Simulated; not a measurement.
# CaRbI2, LDA: a self-consistent calculation at fixed positions

Program: an electronic-structure code (development build), plane waves with its own PAW datasets. The cell is a known structure type with other elements put in, at an estimated volume. It was generated, and needn't be a real material.

## Input

Lengths are in Å, energies in eV and positions fractional. Keys for the starting density, mixing and convergence are left out.

```yaml
crystal:
  lattice:
    - [4.218909, 0.0, 0.0]
    - [-2.109454, 3.653691, 0.0]
    - [-2.109454, 1.217897, 7.688997]
  atoms:
    - { symbol: Ca, position: [0.5, 0.5, 0.5] }
    - { symbol: Rb, position: [0.0, 0.0, 0.0] }
    - { symbol: I, position: [0.22, 0.78, 0.66] }
    - { symbol: I, position: [0.78, 0.22, 0.34] }
kpoints:
  mp_grid: { grid: [5, 5, 3], shift: [0.0, 0.0, 0.5] }
magnetization:
  spin_polarized: false
scf:
  occupations: { method: gaussian, width: 0.0704 }
  lower_state_search: "off"
hamiltonian:
  pseudopotentials: { kind: paw }
  xc: lda
basis:
  ecutwfc: 420
```

## Result

- Free energy: -19658.1011 eV per cell, -4914.5253 eV per atom (its zero depends on the PAW datasets)
- Energy extrapolated to zero smearing: -19658.0980 eV per cell
- Valence electrons: 53
- k-points at the start of the run: 24
- Spin: not polarised

Electrons near each atom are the smooth valence density's integral over a sphere (radii in Å: Ca 1.40, Rb 1.40, I 1.40). The spheres may overlap, only waves up to 11 Å⁻¹ are summed, and the values aren't ionic charges.

| Atom | Electrons |
|---|---|
| Ca 1 | 9.04 |
| Rb 2 | 7.49 |
| I 3 | 15.34 |
| I 4 | 15.34 |

Long-wave Fourier components of the smooth valence density, as its integral over the cell times exp(-iG·r), in electrons:

| h k l | d, Å | Re | Im |
|---|---|---|---|
| 0 0 1 | 7.689 | -17.8 | 0.00 |
| 0 0 2 | 3.845 | 1.84 | 0.00 |
| 1 0 0 | 3.609 | 2.91 | 0.00 |
| 0 1 0 | 3.609 | 2.91 | 0.00 |
| 1 -1 -1 | 3.609 | 2.91 | 0.00 |
| 1 0 -1 | 3.483 | -9.93 | 0.00 |
| 0 1 1 | 3.483 | -9.93 | 0.00 |
| 1 -1 0 | 3.483 | -9.94 | 0.00 |
| 1 0 1 | 3.086 | 25.3 | 0.00 |
| 0 1 -1 | 3.086 | 25.3 | 0.00 |
| 1 -1 -2 | 3.086 | 25.3 | 0.00 |
| 0 1 2 | 2.864 | 14.2 | 0.00 |
| 1 0 -2 | 2.864 | 14.2 | 0.00 |
| 1 -1 1 | 2.864 | 14.2 | 0.00 |

This state isn't known to be the ground state.
